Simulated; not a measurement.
# Cr2Pb8Sr2, r2SCAN: a self-consistent calculation at fixed positions

Program: an electronic-structure code (development build), plane waves with its own PAW datasets. The cell is a known structure type with other elements put in, then strained and with its atoms displaced. It was generated, and needn't be a real material.

## Input

Lengths are in Å, energies in eV and positions fractional. Keys for the starting density, mixing and convergence are left out.

```yaml
crystal:
  lattice:
    - [-0.009246, 7.196231, -0.006403]
    - [7.165614, -0.009246, -0.005646]
    - [3.583618, 3.599655, -6.899558]
  atoms:
    - { symbol: Cr, position: [0.502133, 0.972499, 0.034746] }
    - { symbol: Cr, position: [0.042167, 0.501228, 0.01098] }
    - { symbol: Pb, position: [0.813038, 0.268026, 0.77681] }
    - { symbol: Pb, position: [0.279903, 0.456097, 0.761325] }
    - { symbol: Pb, position: [0.489319, 0.969899, 0.712771] }
    - { symbol: Pb, position: [0.969046, 0.798498, 0.752923] }
    - { symbol: Pb, position: [0.698927, 0.578754, 0.252113] }
    - { symbol: Pb, position: [0.220313, 0.720091, 0.212549] }
    - { symbol: Pb, position: [0.072655, 0.176432, 0.24992] }
    - { symbol: Pb, position: [0.581691, 0.111374, 0.235073] }
    - { symbol: Sr, position: [0.277913, 0.265834, 0.501992] }
    - { symbol: Sr, position: [0.747386, 0.745747, 0.524472] }
kpoints:
  mp_grid: { grid: [3, 3, 3], shift: [0.0, 0.0, 0.0] }
magnetization:
  spin_polarized: false
scf:
  occupations: { method: fermi_dirac }
  lower_state_search: "off"
hamiltonian:
  pseudopotentials: { kind: paw }
  xc: r2scan
basis:
  ecutwfc: 500
```

## Result

- Free energy: -109232.9248 eV per cell, -9102.7437 eV per atom (its zero depends on the PAW datasets)
- Energy extrapolated to zero smearing: -109232.7356 eV per cell
- Valence electrons: 160
- k-points at the start of the run: 14
- Spin: not polarised

Electrons near each atom are the smooth valence density's integral over a sphere (radii in Å: Cr 1.40, Pb 1.40, Sr 1.40). The spheres may overlap, only waves up to 11 Å⁻¹ are summed, and the values aren't ionic charges.

| Atom | Electrons |
|---|---|
| Cr 1 | 13.68 |
| Cr 2 | 13.62 |
| Pb 3 | 12.13 |
| Pb 4 | 12.30 |
| Pb 5 | 12.11 |
| Pb 6 | 12.10 |
| Pb 7 | 12.08 |
| Pb 8 | 12.29 |
| Pb 9 | 12.15 |
| Pb 10 | 12.13 |
| Sr 11 | 8.21 |
| Sr 12 | 8.18 |

Long-wave Fourier components of the smooth valence density, as its integral over the cell times exp(-iG·r), in electrons:

| h k l | d, Å | Re | Im |
|---|---|---|---|
| 0 0 1 | 6.894 | 13.1 | -2.43 |
| 1 0 1 | 6.384 | 3.04 | 1.29 |
| 1 0 0 | 6.375 | -1.05 | -2.07 |
| 0 1 1 | 6.362 | -3.18 | 0.28 |
| 0 1 0 | 6.354 | 2.98 | -0.17 |
| 1 -1 0 | 5.084 | -25.2 | 6.38 |
| 1 1 1 | 5.071 | -24.6 | -0.30 |
| 1 -1 1 | 4.092 | -41.8 | 4.70 |
| 1 -1 -1 | 4.091 | -30.0 | 7.24 |
| 1 1 2 | 4.090 | -33.5 | 9.02 |
| 1 1 0 | 4.080 | -30.5 | 8.19 |
| 1 0 2 | 3.876 | -6.25 | 5.13 |
| 0 1 2 | 3.871 | 4.94 | -5.44 |
| 1 0 -1 | 3.870 | 4.61 | -8.12 |

This state isn't known to be the ground state.
